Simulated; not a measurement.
# Dy2Os4, r2SCAN: a self-consistent calculation at fixed positions

Program: an electronic-structure code (development build), plane waves with its own PAW datasets. The cell is a known structure type with other elements put in, at an estimated volume. It was generated, and needn't be a real material.

## Input

Lengths are in Å, energies in eV and positions fractional. Keys for the starting density, mixing and convergence are left out.

```yaml
crystal:
  lattice:
    - [0.0, 3.675786, 3.675786]
    - [3.675786, 0.0, 3.675786]
    - [3.675786, 3.675786, 0.0]
  atoms:
    - { symbol: Dy, position: [0.0, 0.0, 0.0] }
    - { symbol: Dy, position: [0.25, 0.25, 0.25] }
    - { symbol: Os, position: [0.625, 0.625, 0.625] }
    - { symbol: Os, position: [0.125, 0.625, 0.625] }
    - { symbol: Os, position: [0.625, 0.625, 0.125] }
    - { symbol: Os, position: [0.625, 0.125, 0.625] }
kpoints:
  mp_grid: { grid: [4, 4, 4], shift: [0.0, 0.0, 0.0] }
magnetization:
  spin_polarized: false
scf:
  occupations: { method: gaussian, width: 0.0481 }
  lower_state_search: standard
hamiltonian:
  pseudopotentials: { kind: paw }
  xc: r2scan
basis:
  ecutwfc: 500
```

## Result

- Free energy: -66818.2869 eV per cell, -11136.3812 eV per atom (its zero depends on the PAW datasets)
- Energy extrapolated to zero smearing: -66818.2773 eV per cell
- Valence electrons: 104
- k-points at the start of the run: 36 (the crystal's symmetry wasn't imposed)
- Spin: not polarised

Electrons near each atom are the smooth valence density's integral over a sphere (radii in Å: Dy 1.40, Os 1.40). The spheres may overlap, only waves up to 11 Å⁻¹ are summed, and the values aren't ionic charges.

| Atom | Electrons |
|---|---|
| Dy 1 | 18.09 |
| Dy 2 | 18.09 |
| Os 3 | 15.25 |
| Os 4 | 15.25 |
| Os 5 | 15.25 |
| Os 6 | 15.25 |

Long-wave Fourier components of the smooth valence density, as the integral over the cell of the density times exp(-iG·r), in electrons:

| h k l | d, Å | Re | Im |
|---|---|---|---|
| 0 0 1 | 4.244 | -1.39 | 1.39 |
| 0 1 0 | 4.244 | -1.39 | 1.39 |
| 1 0 0 | 4.244 | -1.39 | 1.39 |
| 1 1 1 | 4.244 | -1.39 | -1.39 |
| 0 1 -1 | 2.599 | 22.3 | 0.00 |
| 1 0 -1 | 2.599 | 22.3 | 0.00 |
| 1 1 2 | 2.599 | 22.3 | 0.00 |
| 1 2 1 | 2.599 | 22.3 | 0.00 |
| 1 -1 0 | 2.599 | 22.3 | 0.00 |
| 2 1 1 | 2.599 | 22.3 | 0.00 |
| 0 1 2 | 2.217 | 18.3 | 18.3 |
| 0 2 1 | 2.217 | 18.3 | 18.3 |
| 1 0 2 | 2.217 | 18.3 | 18.3 |
| 1 1 -1 | 2.217 | 18.3 | -18.3 |

This state isn't known to be the ground state. Spin polarisation was switched off, and a magnetic state may lie much lower.
